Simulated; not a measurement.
# K2NaF6Mo, PBE: a self-consistent calculation at fixed positions

Program: an electronic-structure code (development build), plane waves with its own PAW datasets. The cell is disordered. It was generated, and needn't be a real material.

## Input

Lengths are in Å, energies in eV and positions fractional. Keys for the starting density, mixing and convergence are left out.

```yaml
crystal:
  lattice:
    - [6.582857, 0.02091, 0.117146]
    - [-0.580878, 5.168102, 0.122121]
    - [-0.610164, -1.018964, 4.949183]
  atoms:
    - { symbol: K, position: [0.847192, 0.2646, 0.608767] }
    - { symbol: K, position: [0.354789, 0.460148, 0.549297] }
    - { symbol: Na, position: [0.007002, 0.92475, 0.078815] }
    - { symbol: F, position: [0.008614, 0.471381, 0.223822] }
    - { symbol: F, position: [0.173626, 0.879368, 0.68218] }
    - { symbol: F, position: [0.415309, 0.095832, 0.837519] }
    - { symbol: F, position: [0.581702, 0.307215, 0.088124] }
    - { symbol: F, position: [0.698611, 0.678823, 0.840663] }
    - { symbol: F, position: [0.66682, 0.996066, 0.913767] }
    - { symbol: Mo, position: [0.458872, 0.9133, 0.219274] }
kpoints:
  mp_grid: { grid: [3, 4, 4], shift: [0.0, 0.0, 0.5] }
magnetization:
  spin_polarized: false
scf:
  occupations: { method: fermi_dirac }
  lower_state_search: "off"
hamiltonian:
  pseudopotentials: { kind: paw }
  xc: pbe
basis:
  ecutwfc: 420
```

## Result

- Free energy: -14357.3080 eV per cell, -1435.7308 eV per atom (its zero depends on the PAW datasets)
- Energy extrapolated to zero smearing: -14357.0664 eV per cell
- Valence electrons: 83
- k-points at the start of the run: 24
- Spin: not polarised

Electrons near each atom are the smooth valence density's integral over a sphere (radii in Å: K 1.40, Na 1.40, F 0.96, Mo 1.40). The spheres may overlap, only waves up to 11 Å⁻¹ are summed, and the values aren't ionic charges.

| Atom | Electrons |
|---|---|
| K 1 | 7.86 |
| K 2 | 7.89 |
| Na 3 | 8.26 |
| F 4 | 6.63 |
| F 5 | 6.62 |
| F 6 | 6.66 |
| F 7 | 6.62 |
| F 8 | 6.65 |
| F 9 | 6.69 |
| Mo 10 | 12.16 |

Long-wave Fourier components of the smooth valence density, as the integral over the cell of the density times exp(-iG·r), in electrons:

| h k l | d, Å | Re | Im |
|---|---|---|---|
| 1 0 0 | 6.496 | -10.7 | 2.56 |
| 0 1 0 | 5.091 | 13.6 | 0.10 |
| 0 0 1 | 4.984 | 13.2 | 2.42 |
| 1 -1 0 | 4.280 | -11.9 | -5.64 |
| 1 0 -1 | 4.212 | -2.56 | 12.5 |
| 0 1 -1 | 3.923 | 14.1 | 1.56 |
| 1 1 0 | 3.780 | -2.10 | 0.40 |
| 1 0 1 | 3.738 | -8.22 | 8.64 |
| 1 -1 1 | 3.360 | 5.64 | 0.54 |
| 1 1 -1 | 3.356 | -7.70 | 0.22 |
| 0 1 1 | 3.284 | 14.1 | 7.52 |
| 2 0 0 | 3.248 | 11.4 | 0.22 |
| 1 -1 -1 | 3.145 | -1.80 | -17.7 |
| 2 -1 0 | 2.911 | -3.18 | 0.01 |

This state isn't known to be the ground state.
